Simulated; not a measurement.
# Li5Ce, PBE: a self-consistent calculation at fixed positions

Program: an electronic-structure code (development build), plane waves with its own PAW datasets. The cell is a known structure type with other elements put in, then strained and with its atoms displaced. It was generated, and needn't be a real material.

## Input

Lengths are in Å, energies in eV and positions fractional. Keys for the starting density, mixing and convergence are left out.

```yaml
crystal:
  lattice:
    - [4.949234, 0.078118, 0.018598]
    - [-2.406964, 4.205292, -0.087035]
    - [0.01518, -0.073265, 3.943937]
  atoms:
    - { symbol: Li, position: [0.516291, 0.984456, 0.490415] }
    - { symbol: Li, position: [0.483968, 0.482796, 0.478082] }
    - { symbol: Li, position: [0.001213, 0.488627, 0.481264] }
    - { symbol: Ce, position: [0.984662, 0.003141, 0.969504] }
    - { symbol: Li, position: [0.335371, 0.676883, 0.009677] }
    - { symbol: Li, position: [0.659925, 0.335657, 0.992008] }
kpoints:
  mp_grid: { grid: [4, 4, 5], shift: [0.5, 0.0, 0.5] }
magnetization:
  spin_polarized: false
scf:
  occupations: { method: fermi_dirac }
  lower_state_search: "off"
hamiltonian:
  pseudopotentials: { kind: paw }
  xc: pbe
basis:
  ecutwfc: 420
```

## Result

- Free energy: -7595.3334 eV per cell, -1265.8889 eV per atom (its zero depends on the PAW datasets)
- Energy extrapolated to zero smearing: -7595.1664 eV per cell
- Valence electrons: 27
- k-points at the start of the run: 40
- Spin: not polarised

Electrons near each atom are the smooth valence density's integral over a sphere (radii in Å: Li 1.40, Ce 1.40). The spheres may overlap, only waves up to 11 Å⁻¹ are summed, and the values aren't ionic charges.

| Atom | Electrons |
|---|---|
| Li 1 | 3.07 |
| Li 2 | 3.05 |
| Li 3 | 3.05 |
| Ce 4 | 9.47 |
| Li 5 | 3.17 |
| Li 6 | 3.15 |

Long-wave Fourier components of the smooth valence density, as its integral over the cell times exp(-iG·r), in electrons:

| h k l | d, Å | Re | Im |
|---|---|---|---|
| 1 0 0 | 4.334 | 2.58 | 0.66 |
| 0 1 0 | 4.241 | 2.70 | -0.24 |
| 1 -1 0 | 4.215 | 2.57 | 1.34 |
| 0 0 1 | 3.942 | 4.45 | 0.56 |
| 0 1 -1 | 2.942 | 4.16 | -1.05 |
| 1 0 -1 | 2.933 | 4.39 | -0.59 |
| 1 -1 1 | 2.917 | 4.27 | 0.79 |
| 1 0 1 | 2.900 | 3.79 | 1.33 |
| 1 -1 -1 | 2.843 | 3.86 | -0.98 |
| 0 1 1 | 2.835 | 4.22 | 1.25 |
| 1 1 0 | 2.489 | 4.68 | 0.40 |
| 2 -1 0 | 2.474 | 4.53 | 0.38 |
| 1 -2 0 | 2.421 | 4.52 | 1.09 |
| 2 0 0 | 2.167 | 5.26 | 0.35 |

This state isn't known to be the ground state.
